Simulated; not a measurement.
# V2Ir2Br5, PBE: a self-consistent calculation at fixed positions

Program: an electronic-structure code (development build), plane waves with its own PAW datasets. The cell is a crystal's, with a point defect. It was generated, and needn't be a real material.

## Input

Lengths are in Å, energies in eV and positions fractional. Keys for the starting density, mixing and convergence are left out.

```yaml
crystal:
  lattice:
    - [7.014268, 0.001293, -0.023208]
    - [-3.506014, 6.066381, 0.034592]
    - [-0.019674, 0.022502, 5.961329]
  atoms:
    - { symbol: V, position: [0.999611, 0.972997, 0.014731] }
    - { symbol: V, position: [0.00845, 0.995681, 0.484871] }
    - { symbol: Ir, position: [0.328547, 0.688694, 0.754544] }
    - { symbol: Ir, position: [0.658987, 0.328559, 0.257294] }
    - { symbol: Br, position: [0.168595, 0.336601, 0.251905] }
    - { symbol: Br, position: [0.833258, 0.175271, 0.777479] }
    - { symbol: Br, position: [0.823217, 0.6581, 0.735678] }
    - { symbol: Br, position: [0.146937, 0.813408, 0.247507] }
    - { symbol: Br, position: [0.335153, 0.17436, 0.74961] }
kpoints:
  mp_grid: { grid: [3, 3, 3], shift: [0.5, 0.0, 0.5] }
magnetization:
  spin_polarized: false
scf:
  occupations: { method: fermi_dirac }
  lower_state_search: "off"
hamiltonian:
  pseudopotentials: { kind: paw }
  xc: pbe
basis:
  ecutwfc: 420
```

## Result

- Free energy: -43601.2367 eV per cell, -4844.5819 eV per atom (its zero depends on the PAW datasets)
- Energy extrapolated to zero smearing: -43600.7699 eV per cell
- Valence electrons: 95
- k-points at the start of the run: 14
- Spin: not polarised

Electrons near each atom are the smooth valence density's integral over a sphere (radii in Å: V 1.40, Ir 1.40, Br 1.40). The spheres may overlap, only waves up to 11 Å⁻¹ are summed, and the values aren't ionic charges.

| Atom | Electrons |
|---|---|
| V 1 | 12.09 |
| V 2 | 12.05 |
| Ir 3 | 15.34 |
| Ir 4 | 15.35 |
| Br 5 | 6.03 |
| Br 6 | 6.00 |
| Br 7 | 6.06 |
| Br 8 | 6.16 |
| Br 9 | 6.03 |

Long-wave Fourier components of the smooth valence density, as its integral over the cell times exp(-iG·r), in electrons:

| h k l | d, Å | Re | Im |
|---|---|---|---|
| 1 0 0 | 6.074 | 16.2 | -5.48 |
| 1 -1 0 | 6.072 | 8.61 | -9.16 |
| 0 1 0 | 6.067 | 11.3 | -2.07 |
| 0 0 1 | 5.961 | 0.22 | 3.36 |
| 1 -1 -1 | 4.274 | 16.8 | 2.47 |
| 0 1 1 | 4.268 | -18.0 | 2.96 |
| 1 0 -1 | 4.258 | -10.3 | 4.01 |
| 1 0 1 | 4.250 | 11.1 | -3.90 |
| 0 1 -1 | 4.236 | 19.2 | -0.20 |
| 1 -1 1 | 4.234 | -18.2 | -0.81 |
| 2 -1 0 | 3.507 | 37.0 | -0.44 |
| 1 1 0 | 3.504 | 37.1 | 1.42 |
| 1 -2 0 | 3.503 | 29.0 | -0.33 |
| 2 0 0 | 3.037 | 0.42 | 0.32 |

This state isn't known to be the ground state.
